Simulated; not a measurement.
# YPd2Si2, r2SCAN: a self-consistent calculation at fixed positions

Program: an electronic-structure code (development build), plane waves with its own PAW datasets. The cell is strained, with displaced atoms. It was generated, and needn't be a real material.

## Input

Lengths are in Å, energies in eV and positions fractional. Keys for the starting density, mixing and convergence are left out.

```yaml
crystal:
  lattice:
    - [-0.008515, 4.221429, -0.005736]
    - [4.296507, -0.008515, 0.015949]
    - [2.124969, 2.1133, -5.057745]
  atoms:
    - { symbol: "Y", position: [0.967452, 0.009141, 0.038842] }
    - { symbol: Pd, position: [0.692131, 0.298311, 0.534377] }
    - { symbol: Pd, position: [0.166904, 0.709987, 0.549216] }
    - { symbol: Si, position: [0.387734, 0.42585, 0.214] }
    - { symbol: Si, position: [0.578212, 0.634398, 0.736269] }
kpoints:
  mp_grid: { grid: [5, 5, 4], shift: [0.0, 0.0, 0.5] }
magnetization:
  spin_polarized: false
scf:
  occupations: { method: cold, width: 0.1858 }
  lower_state_search: "off"
hamiltonian:
  pseudopotentials: { kind: paw }
  xc: r2scan
basis:
  ecutwfc: 500
```

## Result

- Free energy: -19112.9642 eV per cell, -3822.5928 eV per atom (its zero depends on the PAW datasets)
- Energy extrapolated to zero smearing: -19112.9649 eV per cell
- Valence electrons: 55
- k-points at the start of the run: 50
- Spin: not polarised

Electrons near each atom are the smooth valence density's integral over a sphere (radii in Å: Y 1.40, Pd 1.40, Si 1.40). The spheres may overlap, only waves up to 11 Å⁻¹ are summed, and the values aren't ionic charges.

| Atom | Electrons |
|---|---|
| Y 1 | 8.73 |
| Pd 2 | 17.59 |
| Pd 3 | 17.57 |
| Si 4 | 3.35 |
| Si 5 | 4.07 |

Long-wave Fourier components of the smooth valence density, as its integral over the cell times exp(-iG·r), in electrons:

| h k l | d, Å | Re | Im |
|---|---|---|---|
| 0 0 1 | 5.063 | -21.3 | 6.07 |
| 0 1 0 | 3.966 | -3.92 | 0.38 |
| 0 1 1 | 3.945 | 10.0 | -3.74 |
| 1 0 1 | 3.900 | 3.53 | -1.04 |
| 1 0 0 | 3.893 | 5.42 | 1.94 |
| 1 -1 0 | 3.017 | -13.4 | -8.48 |
| 1 1 1 | 3.005 | -14.8 | -3.75 |
| 0 1 -1 | 2.664 | 11.6 | 2.17 |
| 0 1 2 | 2.645 | 1.42 | -0.15 |
| 1 0 2 | 2.640 | 4.82 | -0.82 |
| 1 0 -1 | 2.633 | 2.59 | 0.17 |
| 1 -1 1 | 2.600 | 23.8 | 4.22 |
| 1 1 0 | 2.588 | 22.1 | 8.30 |
| 1 -1 -1 | 2.584 | 18.9 | 15.6 |

This state isn't known to be the ground state.
